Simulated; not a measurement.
# Zn2Ag2F6, r2SCAN: a self-consistent calculation at fixed positions

Program: an electronic-structure code (development build), plane waves with its own PAW datasets. The cell is strained, with displaced atoms. It was generated, and needn't be a real material.

## Input

Lengths are in Å, energies in eV and positions fractional. Keys for the starting density, mixing and convergence are left out.

```yaml
crystal:
  lattice:
    - [3.920875, 0.139077, -3.927675]
    - [0.130193, 3.900358, -0.008884]
    - [3.810965, 0.121309, 3.817765]
  atoms:
    - { symbol: Zn, position: [0.02528, 0.498275, 0.507714] }
    - { symbol: Zn, position: [0.470796, 0.475788, 0.00734] }
    - { symbol: Ag, position: [0.972188, 0.993728, 0.998657] }
    - { symbol: Ag, position: [0.495479, 0.002154, 0.488762] }
    - { symbol: F, position: [0.253647, 0.53712, 0.234869] }
    - { symbol: F, position: [0.747144, 0.528364, 0.721142] }
    - { symbol: F, position: [0.228814, 0.518341, 0.784736] }
    - { symbol: F, position: [0.722733, 0.478167, 0.232231] }
    - { symbol: F, position: [0.972532, 0.992569, 0.495902] }
    - { symbol: F, position: [0.522417, 0.976721, 0.950462] }
kpoints:
  mp_grid: { grid: [3, 5, 4], shift: [0.0, 0.5, 0.0] }
magnetization:
  spin_polarized: false
scf:
  occupations: { method: fermi_dirac, width: 0.01 }
  lower_state_search: "off"
hamiltonian:
  pseudopotentials: { kind: paw }
  xc: r2scan
basis:
  ecutwfc: 500
```

## Result

- Free energy: -26718.9916 eV per cell, -2671.8992 eV per atom (its zero depends on the PAW datasets)
- Energy extrapolated to zero smearing: -26718.9916 eV per cell
- Valence electrons: 104
- k-points at the start of the run: 31
- Spin: not polarised

Electrons near each atom are the smooth valence density's integral over a sphere (radii in Å: Zn 1.40, Ag 1.40, F 0.96). The spheres may overlap, only waves up to 11 Å⁻¹ are summed, and the values aren't ionic charges.

| Atom | Electrons |
|---|---|
| Zn 1 | 12.04 |
| Zn 2 | 12.87 |
| Ag 3 | 17.74 |
| Ag 4 | 17.73 |
| F 5 | 6.84 |
| F 6 | 6.76 |
| F 7 | 6.82 |
| F 8 | 6.76 |
| F 9 | 6.76 |
| F 10 | 6.76 |

Long-wave Fourier components of the smooth valence density, as its integral over the cell times exp(-iG·r), in electrons:

| h k l | d, Å | Re | Im |
|---|---|---|---|
| 1 0 0 | 5.545 | -0.77 | 0.98 |
| 0 0 1 | 5.390 | 1.35 | 0.68 |
| 0 1 0 | 3.894 | -1.25 | 2.38 |
| 1 0 -1 | 3.872 | -0.62 | -1.70 |
| 1 0 1 | 3.858 | -1.62 | 2.07 |
| 1 1 0 | 3.265 | 1.37 | 8.13 |
| 0 1 1 | 3.225 | -2.98 | 0.81 |
| 1 -1 0 | 3.114 | -1.05 | 4.96 |
| 0 1 -1 | 3.092 | -0.14 | -0.79 |
| 1 1 1 | 2.837 | 30.1 | -0.35 |
| 2 0 0 | 2.772 | 27.8 | 2.38 |
| 1 1 -1 | 2.750 | 29.2 | 10.4 |
| 1 -1 -1 | 2.741 | 29.5 | 4.52 |
| 0 0 2 | 2.695 | 28.8 | 1.85 |

This state isn't known to be the ground state.
